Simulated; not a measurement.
# Ba4Fe2Mo2O12, PBE +U: a self-consistent calculation at fixed positions

Program: an electronic-structure code (development build), plane waves with its own PAW datasets. The cell matches entry 1533033 of the Crystallography Open Database, at 1.032 times its volume per atom.

## Input

Lengths are in Å, energies in eV and positions fractional. Keys for the starting density, mixing and convergence are left out.

```yaml
crystal:
  lattice:
    - [4.07770363, 4.07770363, 8.15540727]
    - [-4.07770363, 4.07770363, 0.0]
    - [4.07770363, 4.07770363, 0.0]
  atoms:
    - { symbol: Ba, position: [0.25, 0.0, 0.25] }
    - { symbol: Ba, position: [0.75, 0.5, 0.25] }
    - { symbol: Ba, position: [0.25, 0.5, 0.75] }
    - { symbol: Ba, position: [0.75, 0.0, 0.75] }
    - { symbol: Fe, position: [0.0, 0.5, 0.5] }
    - { symbol: Fe, position: [0.5, 0.0, 0.5] }
    - { symbol: Mo, position: [0.0, 0.0, 0.0] }
    - { symbol: Mo, position: [0.5, 0.5, 0.0] }
    - { symbol: O, position: [0.0, 0.7568, 0.2432] }
    - { symbol: O, position: [0.5, 0.2568, 0.2432] }
    - { symbol: O, position: [0.0, 0.2432, 0.2432] }
    - { symbol: O, position: [0.5, 0.7432, 0.2432] }
    - { symbol: O, position: [0.0, 0.2432, 0.7568] }
    - { symbol: O, position: [0.5, 0.7432, 0.7568] }
    - { symbol: O, position: [0.0, 0.7568, 0.7568] }
    - { symbol: O, position: [0.5, 0.2568, 0.7568] }
    - { symbol: O, position: [0.2432, 0.0, 0.7568] }
    - { symbol: O, position: [0.7432, 0.5, 0.7568] }
    - { symbol: O, position: [0.2568, 0.5, 0.2432] }
    - { symbol: O, position: [0.7568, 0.0, 0.2432] }
kpoints:
  mp_grid: { grid: [3, 3, 4], shift: [0.0, 0.0, 0.0] }
magnetization:
  spin_polarized: true
scf:
  occupations: { method: gaussian, width: 0.1429 }
hamiltonian:
  pseudopotentials: { kind: paw }
  xc: pbe
  hubbard:
    projectors: atomic
    sites:
      - { species: Fe, l: d, u: 6.03, j: 0.8 }
      - { species: Mo, l: d, u: 1.63, j: 0.96 }
basis:
  ecutwfc: 420
```

## Result

- Free energy: -49490.7129 eV per cell, -2474.5356 eV per atom (its zero depends on the PAW datasets)
- Energy extrapolated to zero smearing: -49490.7129 eV per cell
- Valence electrons: 172
- k-points at the start of the run: 19 (the crystal's symmetry wasn't imposed)
- Spin: collinear
- Total spin moment of the cell: about 8.0 μB

Electrons near each atom are the smooth valence density's integral over a sphere (radii in Å: Ba 1.40, Fe 1.40, Mo 1.40, O 0.95). The spheres may overlap, only waves up to 11 Å⁻¹ are summed, and the values aren't ionic charges. The spin moments are the program's own, from other spheres that don't overlap.

| Atom | Electrons | Spin moment, μB |
|---|---|---|
| Ba 1 | 7.41 | 0.00 |
| Ba 2 | 7.41 | 0.00 |
| Ba 3 | 7.41 | 0.00 |
| Ba 4 | 7.41 | 0.00 |
| Fe 5 | 15.53 | 3.46 |
| Fe 6 | 15.53 | 3.46 |
| Mo 7 | 13.25 | 0.02 |
| Mo 8 | 13.25 | 0.02 |
| O 9 | 5.68 | 0.03 |
| O 10 | 5.69 | 0.03 |
| O 11 | 5.69 | 0.03 |
| O 12 | 5.68 | 0.03 |
| O 13 | 5.68 | 0.03 |
| O 14 | 5.69 | 0.03 |
| O 15 | 5.69 | 0.03 |
| O 16 | 5.68 | 0.03 |
| O 17 | 5.68 | 0.03 |
| O 18 | 5.68 | 0.03 |
| O 19 | 5.68 | 0.03 |
| O 20 | 5.68 | 0.03 |

Long-wave Fourier components of the smooth valence density, as its integral over the cell times exp(-iG·r), in electrons:

| h k l | d, Å | Re | Im |
|---|---|---|---|
| 0 0 1 | 4.708 | -3.42 | 0.00 |
| 1 1 0 | 4.708 | -3.42 | 0.00 |
| 1 -1 0 | 4.708 | -3.42 | 0.00 |
| 2 0 1 | 4.708 | -3.42 | 0.00 |
| 2 0 0 | 4.078 | 44.4 | 0.00 |
| 1 1 1 | 4.078 | 44.5 | 0.00 |
| 1 -1 1 | 4.078 | 44.5 | 0.00 |
| 0 1 1 | 3.647 | 0.06 | 0.00 |
| 0 1 -1 | 3.647 | -0.06 | 0.00 |
| 2 1 1 | 3.647 | 0.06 | 0.00 |
| 2 -1 1 | 3.647 | -0.06 | 0.00 |
| 1 1 -1 | 2.883 | 31.7 | 0.00 |
| 1 -1 -1 | 2.883 | 31.7 | 0.00 |
| 3 1 1 | 2.883 | 31.7 | 0.00 |

This state isn't known to be the ground state.
